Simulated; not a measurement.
# Pt2In4La6Te6, a composed functional: a self-consistent calculation at fixed positions

Program: an electronic-structure code (development build), plane waves with its own PAW datasets. The cell is a stack of two films. It was generated, and needn't be a real material.

## Input

Lengths are in Å, energies in eV and positions fractional. Keys for the starting density, mixing and convergence are left out.

```yaml
crystal:
  lattice:
    - [4.553807, 0.005999, 0.006056]
    - [2.271708, -3.955585, 0.008764]
    - [0.040986, -0.044824, 30.805716]
  atoms:
    - { symbol: Pt, position: [0.974734, 0.011898, 0.061335] }
    - { symbol: Pt, position: [0.204402, 0.36967, 0.175217] }
    - { symbol: In, position: [0.294988, 0.359943, 0.091852] }
    - { symbol: In, position: [0.609317, 0.66828, 0.195696] }
    - { symbol: In, position: [0.563293, 0.703623, 0.028429] }
    - { symbol: In, position: [0.922337, 0.034392, 0.155351] }
    - { symbol: La, position: [0.371258, 0.82563, 0.279147] }
    - { symbol: La, position: [0.746692, 0.136899, 0.417137] }
    - { symbol: La, position: [0.156325, 0.488747, 0.530733] }
    - { symbol: La, position: [0.446276, 0.792604, 0.652616] }
    - { symbol: La, position: [0.797912, 0.10422, 0.776779] }
    - { symbol: La, position: [0.131025, 0.439164, 0.899431] }
    - { symbol: Te, position: [0.136752, 0.456543, 0.34047] }
    - { symbol: Te, position: [0.397414, 0.79664, 0.463094] }
    - { symbol: Te, position: [0.842049, 0.094752, 0.587598] }
    - { symbol: Te, position: [0.151901, 0.459994, 0.712912] }
    - { symbol: Te, position: [0.381661, 0.783905, 0.831135] }
    - { symbol: Te, position: [0.753833, 0.123516, 0.959479] }
kpoints:
  mp_grid: { grid: [5, 5, 1], shift: [0.5, 0.0, 0.5] }
magnetization:
  spin_polarized: false
scf:
  occupations: { method: cold, width: 0.0922 }
  lower_state_search: "off"
hamiltonian:
  pseudopotentials: { kind: paw }
  xc: { exchange: r2scan, correlation: pbesol }
basis:
  ecutwfc: 500
```

## Result

- Free energy: -127279.4759 eV per cell, -7071.0820 eV per atom (its zero depends on the PAW datasets)
- Energy extrapolated to zero smearing: -127279.4767 eV per cell
- Valence electrons: 250
- k-points at the start of the run: 13
- Spin: not polarised

Electrons near each atom are the smooth valence density's integral over a sphere (radii in Å: Pt 1.40, In 1.40, La 1.40, Te 1.40). The spheres may overlap, only waves up to 11 Å⁻¹ are summed, and the values aren't ionic charges.

| Atom | Electrons |
|---|---|
| Pt 1 | 17.09 |
| Pt 2 | 17.30 |
| In 3 | 11.53 |
| In 4 | 11.84 |
| In 5 | 11.43 |
| In 6 | 11.64 |
| La 7 | 8.23 |
| La 8 | 8.24 |
| La 9 | 8.23 |
| La 10 | 8.18 |
| La 11 | 8.23 |
| La 12 | 8.15 |
| Te 13 | 14.24 |
| Te 14 | 14.40 |
| Te 15 | 14.32 |
| Te 16 | 14.30 |
| Te 17 | 14.34 |
| Te 18 | 14.20 |

Long-wave Fourier components of the smooth valence density, as its integral over the cell times exp(-iG·r), in electrons:

| h k l | d, Å | Re | Im |
|---|---|---|---|
| 0 0 1 | 30.805 | 24.0 | -18.3 |
| 0 0 2 | 15.403 | 5.62 | -28.8 |
| 0 0 3 | 10.268 | -15.4 | -18.7 |
| 0 0 4 | 7.701 | -7.67 | 3.27 |
| 0 0 5 | 6.161 | 10.3 | 4.93 |
| 0 0 6 | 5.134 | 15.7 | -8.69 |
| 0 0 7 | 4.401 | -0.04 | -33.3 |
| 0 1 0 | 3.959 | 2.80 | -0.96 |
| 1 0 0 | 3.952 | 9.39 | -21.6 |
| 1 1 0 | 3.943 | 15.4 | 7.61 |
| 0 1 1 | 3.928 | 4.06 | -0.84 |
| 0 1 -1 | 3.925 | 12.1 | -16.2 |
| 1 0 1 | 3.920 | -4.38 | 5.30 |
| 1 0 -1 | 3.919 | 12.5 | 11.5 |

This state isn't known to be the ground state.
